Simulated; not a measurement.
# YRbS2, PBEsol: a self-consistent calculation at fixed positions

Program: an electronic-structure code (development build), plane waves with its own PAW datasets. The cell matches entry 2105804 of the Crystallography Open Database, at 0.975 times its volume per atom.

## Input

Lengths are in Å, energies in eV and positions fractional. Keys for the starting density, mixing and convergence are left out.

```yaml
crystal:
  lattice:
    - [4.010515, 0.0, 0.0]
    - [-2.005258, 3.473215, 0.0]
    - [-2.005258, 1.157738, 7.545151]
  atoms:
    - { symbol: "Y", position: [0.5, 0.5, 0.5] }
    - { symbol: Rb, position: [0.0, 0.0, 0.0] }
    - { symbol: S, position: [0.2309, 0.7691, 0.6927] }
    - { symbol: S, position: [0.7691, 0.2309, 0.3073] }
kpoints:
  mp_grid: { grid: [5, 5, 3], shift: [0.0, 0.0, 0.5] }
magnetization:
  spin_polarized: false
scf:
  occupations: { method: fermi_dirac }
  lower_state_search: "off"
hamiltonian:
  pseudopotentials: { kind: paw }
  xc: pbesol
basis:
  ecutwfc: 420
```

## Result

- Free energy: -8789.4928 eV per cell, -2197.3732 eV per atom (its zero depends on the PAW datasets)
- Energy extrapolated to zero smearing: -8789.4928 eV per cell
- Valence electrons: 32
- k-points at the start of the run: 24
- Spin: not polarised

Electrons near each atom are the smooth valence density's integral over a sphere (radii in Å: Y 1.40, Rb 1.40, S 1.32). The spheres may overlap, only waves up to 11 Å⁻¹ are summed, and the values aren't ionic charges.

| Atom | Electrons |
|---|---|
| Y 1 | 8.86 |
| Rb 2 | 7.49 |
| S 3 | 5.39 |
| S 4 | 5.39 |

Long-wave Fourier components of the smooth valence density, as its integral over the cell times exp(-iG·r), in electrons:

| h k l | d, Å | Re | Im |
|---|---|---|---|
| 0 0 1 | 7.545 | -5.56 | 0.00 |
| 0 0 2 | 3.773 | 6.24 | 0.00 |
| 1 0 0 | 3.433 | -0.28 | 0.00 |
| 1 -1 -1 | 3.433 | -0.28 | 0.00 |
| 0 1 0 | 3.433 | -0.28 | 0.00 |
| 1 -1 0 | 3.320 | 4.39 | 0.00 |
| 0 1 1 | 3.320 | 4.39 | 0.00 |
| 1 0 -1 | 3.320 | 4.39 | 0.00 |
| 1 0 1 | 2.960 | 13.9 | 0.00 |
| 1 -1 -2 | 2.960 | 13.9 | 0.00 |
| 0 1 -1 | 2.960 | 13.9 | 0.00 |
| 1 0 -2 | 2.756 | 1.53 | 0.00 |
| 1 -1 1 | 2.756 | 1.53 | 0.00 |
| 0 1 2 | 2.756 | 1.53 | 0.00 |

This state isn't known to be the ground state.
